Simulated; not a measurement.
# Al2RuTe4, PBE: a self-consistent calculation at fixed positions

Program: an electronic-structure code (development build), plane waves with its own PAW datasets. The cell is a known structure type with other elements put in, then strained and with its atoms displaced. It was generated, and needn't be a real material.

## Input

Lengths are in Å, energies in eV and positions fractional. Keys for the starting density, mixing and convergence are left out.

```yaml
crystal:
  lattice:
    - [0.031562, 5.887261, -0.002781]
    - [5.945026, 0.031562, -0.009338]
    - [2.997804, 2.962244, -6.092933]
  atoms:
    - { symbol: Al, position: [0.507836, 0.507198, 0.006733] }
    - { symbol: Ru, position: [0.011861, 0.987145, 0.008968] }
    - { symbol: Al, position: [0.759345, 0.226198, 0.503631] }
    - { symbol: Te, position: [0.370489, 0.381862, 0.740267] }
    - { symbol: Te, position: [0.622073, 0.119544, 0.2562] }
    - { symbol: Te, position: [0.861887, 0.89768, 0.749794] }
    - { symbol: Te, position: [0.136493, 0.638088, 0.231392] }
kpoints:
  mp_grid: { grid: [4, 4, 3], shift: [0.5, 0.0, 0.5] }
magnetization:
  spin_polarized: false
scf:
  occupations: { method: fermi_dirac }
  lower_state_search: "off"
hamiltonian:
  pseudopotentials: { kind: paw }
  xc: pbe
basis:
  ecutwfc: 420
```

## Result

- Free energy: -34873.0510 eV per cell, -4981.8644 eV per atom (its zero depends on the PAW datasets)
- Energy extrapolated to zero smearing: -34872.9456 eV per cell
- Valence electrons: 86
- k-points at the start of the run: 24
- Spin: not polarised

Electrons near each atom are the smooth valence density's integral over a sphere (radii in Å: Al 1.40, Ru 1.40, Te 1.40). The spheres may overlap, only waves up to 11 Å⁻¹ are summed, and the values aren't ionic charges.

| Atom | Electrons |
|---|---|
| Al 1 | 2.18 |
| Ru 2 | 15.20 |
| Al 3 | 2.30 |
| Te 4 | 14.14 |
| Te 5 | 14.21 |
| Te 6 | 14.32 |
| Te 7 | 14.32 |

Long-wave Fourier components of the smooth valence density, as its integral over the cell times exp(-iG·r), in electrons:

| h k l | d, Å | Re | Im |
|---|---|---|---|
| 0 0 1 | 6.087 | 14.2 | -0.72 |
| 0 1 1 | 5.348 | 12.8 | 3.91 |
| 0 1 0 | 5.335 | 13.9 | -0.45 |
| 1 0 1 | 5.302 | 12.2 | -3.82 |
| 1 0 0 | 5.298 | 10.4 | 0.38 |
| 1 1 1 | 4.205 | 12.1 | -1.01 |
| 1 -1 0 | 4.161 | 11.6 | 1.89 |
| 1 1 2 | 3.465 | 13.5 | -43.3 |
| 1 1 0 | 3.455 | 14.3 | 42.0 |
| 1 -1 -1 | 3.438 | 13.8 | -42.7 |
| 1 -1 1 | 3.433 | 7.59 | 38.9 |
| 0 1 2 | 3.356 | 9.76 | 2.24 |
| 0 1 -1 | 3.347 | 7.51 | 3.90 |
| 1 0 2 | 3.342 | 7.75 | -2.59 |

This state isn't known to be the ground state.
